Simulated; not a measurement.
# Ag2Ti2, PBEsol: a self-consistent calculation at fixed positions

Program: an electronic-structure code (development build), plane waves with its own PAW datasets. The cell is disordered. It was generated, and needn't be a real material.

## Input

Lengths are in Å, energies in eV and positions fractional. Keys for the starting density, mixing and convergence are left out.

```yaml
crystal:
  lattice:
    - [3.85689, 0.482847, 0.582002]
    - [0.412798, 4.168605, 0.617743]
    - [-0.509341, -0.45164, 4.249278]
  atoms:
    - { symbol: Ag, position: [0.423722, 0.064623, 0.646211] }
    - { symbol: Ag, position: [0.192045, 0.802294, 0.209919] }
    - { symbol: Ti, position: [0.646111, 0.265524, 0.132731] }
    - { symbol: Ti, position: [0.868038, 0.520241, 0.623313] }
kpoints:
  mp_grid: { grid: [5, 5, 4], shift: [0.0, 0.0, 0.0] }
magnetization:
  spin_polarized: false
scf:
  occupations: { method: tetrahedron }
  lower_state_search: "off"
hamiltonian:
  pseudopotentials: { kind: paw }
  xc: pbesol
basis:
  ecutwfc: 420
```

## Result

- Free energy: -19989.5749 eV per cell, -4997.3937 eV per atom (its zero depends on the PAW datasets)
- Valence electrons: 62
- k-points at the start of the run: 51
- Spin: not polarised

Electrons near each atom are the smooth valence density's integral over a sphere (radii in Å: Ag 1.40, Ti 1.40). The spheres may overlap, only waves up to 11 Å⁻¹ are summed, and the values aren't ionic charges.

| Atom | Electrons |
|---|---|
| Ag 1 | 18.46 |
| Ag 2 | 18.34 |
| Ti 3 | 11.04 |
| Ti 4 | 10.92 |

Long-wave Fourier components of the smooth valence density, as its integral over the cell times exp(-iG·r), in electrons:

| h k l | d, Å | Re | Im |
|---|---|---|---|
| 0 0 1 | 4.301 | -5.90 | -3.08 |
| 0 1 0 | 4.111 | 8.95 | 0.52 |
| 1 0 0 | 3.817 | -7.17 | -7.16 |
| 1 1 0 | 3.203 | 0.73 | -1.36 |
| 0 1 1 | 3.011 | 8.22 | 1.25 |
| 0 1 -1 | 2.934 | -10.7 | -0.27 |
| 1 0 1 | 2.870 | -4.64 | -5.74 |
| 1 0 -1 | 2.840 | 7.39 | 6.89 |
| 1 1 1 | 2.605 | 23.1 | -21.3 |
| 1 1 -1 | 2.534 | 9.98 | 32.1 |
| 1 -1 0 | 2.515 | -23.3 | -24.6 |
| 1 -1 -1 | 2.179 | 1.04 | 0.56 |
| 1 -1 1 | 2.163 | 1.64 | 6.46 |
| 0 0 2 | 2.151 | -10.8 | -23.6 |

This state isn't known to be the ground state.
